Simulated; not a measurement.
# NiFeO2, a composed functional: a self-consistent calculation at fixed positions

Program: an electronic-structure code (development build), plane waves with its own PAW datasets. The cell is a known structure type with other elements put in, at an estimated volume. It was generated, and needn't be a real material.

## Input

Lengths are in Å, energies in eV and positions fractional. Keys for the starting density, mixing and convergence are left out.

```yaml
crystal:
  lattice:
    - [0.758616, -2.88858, 0.0]
    - [0.0, 1.543903, -2.556519]
    - [5.120139, 2.88858, 0.0]
  atoms:
    - { symbol: Ni, position: [0.0, 0.0, 0.0], spin: 2.0 }
    - { symbol: Fe, position: [0.5, 0.5, 0.5], spin: 4.0 }
    - { symbol: O, position: [0.11111, 0.88889, 0.33333], spin: 0.0 }
    - { symbol: O, position: [0.88889, 0.11111, 0.66667], spin: 0.0 }
kpoints:
  mp_grid: { grid: [7, 7, 3], shift: [0, 0, 0] }
magnetization:
  spin_polarized: true
scf:
  occupations: { method: fermi_dirac }
hamiltonian:
  pseudopotentials: { kind: paw }
  xc:
    exchange: pbe
    correlation: pbe
    exx: { coeff: 0.147, omega: 0.289 }
basis:
  ecutwfc: 420
```

## Result

- Free energy: -11451.5564 eV per cell, -2862.8891 eV per atom (its zero depends on the PAW datasets)
- Energy extrapolated to zero smearing: -11451.5404 eV per cell
- Valence electrons: 46
- k-points at the start of the run: 44
- Spin: collinear
- Total spin moment of the cell: about 6.0 μB

Electrons near each atom are the smooth valence density's integral over a sphere (radii in Å: Ni 1.38, Fe 1.40, O 0.95). The spheres may overlap, only waves up to 11 Å⁻¹ are summed, and the values aren't ionic charges. The spin moments are the program's own, from other spheres that don't overlap.

| Atom | Electrons | Spin moment, μB |
|---|---|---|
| Ni 1 | 17.69 | 1.11 |
| Fe 2 | 16.24 | 3.90 |
| O 3 | 5.82 | 0.29 |
| O 4 | 5.82 | 0.29 |

Long-wave Fourier components of the smooth valence density, as its integral over the cell times exp(-iG·r), in electrons:

| h k l | d, Å | Re | Im |
|---|---|---|---|
| 0 0 1 | 5.620 | -3.30 | 0.00 |
| 0 0 2 | 2.810 | 19.6 | 0.00 |
| 1 0 0 | 2.557 | 8.41 | 0.00 |
| 1 -1 -1 | 2.557 | 8.41 | 0.00 |
| 0 1 0 | 2.557 | 8.44 | 0.00 |
| 1 0 -1 | 2.473 | 23.4 | 0.00 |
| 1 -1 0 | 2.473 | 23.4 | 0.00 |
| 0 1 1 | 2.473 | 23.5 | 0.00 |
| 1 0 1 | 2.204 | 13.9 | 0.00 |
| 1 -1 -2 | 2.204 | 13.9 | 0.00 |
| 0 1 -1 | 2.204 | 14.0 | 0.00 |
| 1 0 -2 | 2.052 | -3.77 | 0.00 |
| 1 -1 1 | 2.052 | -3.77 | 0.00 |
| 0 1 2 | 2.052 | -3.74 | 0.00 |

This state isn't known to be the ground state.
